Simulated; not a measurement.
# Ta2Al2O8, PBE with spin-orbit coupling: a self-consistent calculation at fixed positions

Program: an electronic-structure code (development build), plane waves with its own PAW datasets. The cell matches entry 2002498 of the Crystallography Open Database, at 0.974 times its volume per atom.

## Input

Lengths are in Å, energies in eV and positions fractional. Keys for the starting density, mixing and convergence are left out.

```yaml
crystal:
  lattice:
    - [0.0, 3.742286, 0.0]
    - [6.013326, -1.871143, 0.0]
    - [1.947456, 0.0, -6.087498]
  atoms:
    - { symbol: Ta, position: [0.1055, 0.211, 0.7673] }
    - { symbol: Ta, position: [0.8945, 0.789, 0.2327] }
    - { symbol: Al, position: [0.1996, 0.3992, 0.1824] }
    - { symbol: Al, position: [0.8004, 0.6008, 0.8176] }
    - { symbol: O, position: [0.141, 0.282, 0.474] }
    - { symbol: O, position: [0.859, 0.718, 0.526] }
    - { symbol: O, position: [0.262, 0.524, 0.86] }
    - { symbol: O, position: [0.738, 0.476, 0.14] }
    - { symbol: O, position: [0.058, 0.116, 0.134] }
    - { symbol: O, position: [0.942, 0.884, 0.866] }
    - { symbol: O, position: [0.64, 0.28, 0.8] }
    - { symbol: O, position: [0.36, 0.72, 0.2] }
kpoints:
  mp_grid: { grid: [5, 3, 3], shift: [0.5, 0.5, 0.0] }
magnetization:
  noncollinear: true
  spin_orbit: true
scf:
  occupations: { method: fermi_dirac }
hamiltonian:
  pseudopotentials: { kind: paw_fr }
  xc: pbe
basis:
  ecutwfc: 420
```

## Result

- Free energy: -25539.1711 eV per cell, -2128.2643 eV per atom (its zero depends on the PAW datasets)
- Energy extrapolated to zero smearing: -25539.1711 eV per cell
- Valence electrons: 80
- k-points at the start of the run: 23
- Spin: spinor wavefunctions, with every site's spin moment under 0.01 μB

Electrons near each atom are the smooth valence density's integral over a sphere (radii in Å: Ta 1.40, Al 1.40, O 0.95). The spheres may overlap, only waves up to 11 Å⁻¹ are summed, and the values aren't ionic charges.

| Atom | Electrons |
|---|---|
| Ta 1 | 12.28 |
| Ta 2 | 12.28 |
| Al 3 | 4.01 |
| Al 4 | 4.01 |
| O 5 | 5.88 |
| O 6 | 5.88 |
| O 7 | 5.87 |
| O 8 | 5.87 |
| O 9 | 5.88 |
| O 10 | 5.88 |
| O 11 | 5.91 |
| O 12 | 5.91 |

Long-wave Fourier components of the smooth valence density, as its integral over the cell times exp(-iG·r), in electrons:

| h k l | d, Å | Re | Im |
|---|---|---|---|
| 0 0 1 | 6.088 | 10.9 | 0.00 |
| 0 1 0 | 5.727 | -5.00 | 0.00 |
| 0 1 1 | 5.000 | 18.1 | 0.00 |
| 0 1 -1 | 3.653 | -15.8 | 0.00 |
| 1 0 0 | 3.557 | 20.9 | 0.00 |
| 1 -1 0 | 3.557 | 20.9 | 0.00 |
| 1 0 1 | 3.206 | 3.12 | 0.00 |
| 1 -1 -1 | 3.206 | 3.12 | 0.00 |
| 0 1 2 | 3.109 | 1.04 | 0.00 |
| 0 0 2 | 3.044 | -14.7 | 0.00 |
| 0 2 1 | 2.962 | 10.1 | 0.00 |
| 1 0 -1 | 2.952 | -4.93 | 0.00 |
| 1 -1 1 | 2.952 | -4.93 | 0.00 |
| 0 2 0 | 2.864 | -17.4 | 0.00 |

This state isn't known to be the ground state.
